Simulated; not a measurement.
# Dy10Ga6, PBE: a self-consistent calculation at fixed positions

Program: an electronic-structure code (development build), plane waves with its own PAW datasets. The cell is a known structure type with other elements put in, then strained and with its atoms displaced. It was generated, and needn't be a real material.

## Input

Lengths are in Å, energies in eV and positions fractional. Keys for the starting density, mixing and convergence are left out.

```yaml
crystal:
  lattice:
    - [8.363397, 0.056706, -0.235906]
    - [-4.13259, 7.714134, 0.209539]
    - [-0.164055, 0.073544, 6.336957]
  atoms:
    - { symbol: Dy, position: [0.236502, 0.997565, 0.248491] }
    - { symbol: Dy, position: [0.240527, 0.235805, 0.748346] }
    - { symbol: Dy, position: [0.995252, 0.246466, 0.250485] }
    - { symbol: Dy, position: [0.761205, 0.007112, 0.744805] }
    - { symbol: Dy, position: [0.760663, 0.762814, 0.24365] }
    - { symbol: Dy, position: [0.988176, 0.760258, 0.760557] }
    - { symbol: Ga, position: [0.605835, 0.007892, 0.250997] }
    - { symbol: Ga, position: [0.614296, 0.615602, 0.752417] }
    - { symbol: Ga, position: [0.009303, 0.618851, 0.249035] }
    - { symbol: Ga, position: [0.391834, 0.001387, 0.745602] }
    - { symbol: Ga, position: [0.404001, 0.400349, 0.241655] }
    - { symbol: Ga, position: [0.007572, 0.390544, 0.755203] }
    - { symbol: Dy, position: [0.334744, 0.677577, 0.001338] }
    - { symbol: Dy, position: [0.668747, 0.32504, 0.49965] }
    - { symbol: Dy, position: [0.681013, 0.334816, 0.999707] }
    - { symbol: Dy, position: [0.328785, 0.665989, 0.492502] }
kpoints:
  mp_grid: { grid: [3, 3, 3], shift: [0.5, 0.5, 0.0] }
magnetization:
  spin_polarized: false
scf:
  occupations: { method: fermi_dirac }
  lower_state_search: "off"
hamiltonian:
  pseudopotentials: { kind: paw }
  xc: pbe
basis:
  ecutwfc: 420
```

## Result

- Free energy: -128723.4123 eV per cell, -8045.2133 eV per atom (its zero depends on the PAW datasets)
- Energy extrapolated to zero smearing: -128719.7805 eV per cell
- Valence electrons: 278
- k-points at the start of the run: 14
- Spin: not polarised

Electrons near each atom are the smooth valence density's integral over a sphere (radii in Å: Dy 1.40, Ga 1.40). The spheres may overlap, only waves up to 11 Å⁻¹ are summed, and the values aren't ionic charges.

| Atom | Electrons |
|---|---|
| Dy 1 | 17.88 |
| Dy 2 | 17.87 |
| Dy 3 | 17.89 |
| Dy 4 | 17.89 |
| Dy 5 | 17.88 |
| Dy 6 | 17.91 |
| Ga 7 | 12.07 |
| Ga 8 | 12.05 |
| Ga 9 | 12.09 |
| Ga 10 | 12.05 |
| Ga 11 | 12.02 |
| Ga 12 | 12.07 |
| Dy 13 | 18.00 |
| Dy 14 | 17.99 |
| Dy 15 | 18.01 |
| Dy 16 | 17.99 |

Long-wave Fourier components of the smooth valence density, as its integral over the cell times exp(-iG·r), in electrons:

| h k l | d, Å | Re | Im |
|---|---|---|---|
| 0 1 0 | 7.740 | -6.65 | 0.41 |
| 1 0 0 | 7.395 | -6.87 | 2.30 |
| 1 -1 0 | 7.309 | -12.9 | 0.08 |
| 0 0 1 | 6.328 | 2.12 | -1.02 |
| 0 1 1 | 4.958 | 0.55 | 4.19 |
| 1 -1 -1 | 4.930 | 0.72 | -4.66 |
| 1 0 -1 | 4.898 | 3.14 | 0.08 |
| 0 1 -1 | 4.843 | -3.42 | 1.09 |
| 1 0 1 | 4.724 | 0.37 | 1.87 |
| 1 -1 1 | 4.651 | 0.57 | 1.42 |
| 1 1 0 | 4.418 | 7.87 | -0.50 |
| 1 -2 0 | 4.363 | 4.28 | -5.45 |
| 2 -1 0 | 4.177 | 6.75 | -0.19 |
| 0 2 0 | 3.870 | -33.5 | -1.34 |

This state isn't known to be the ground state.
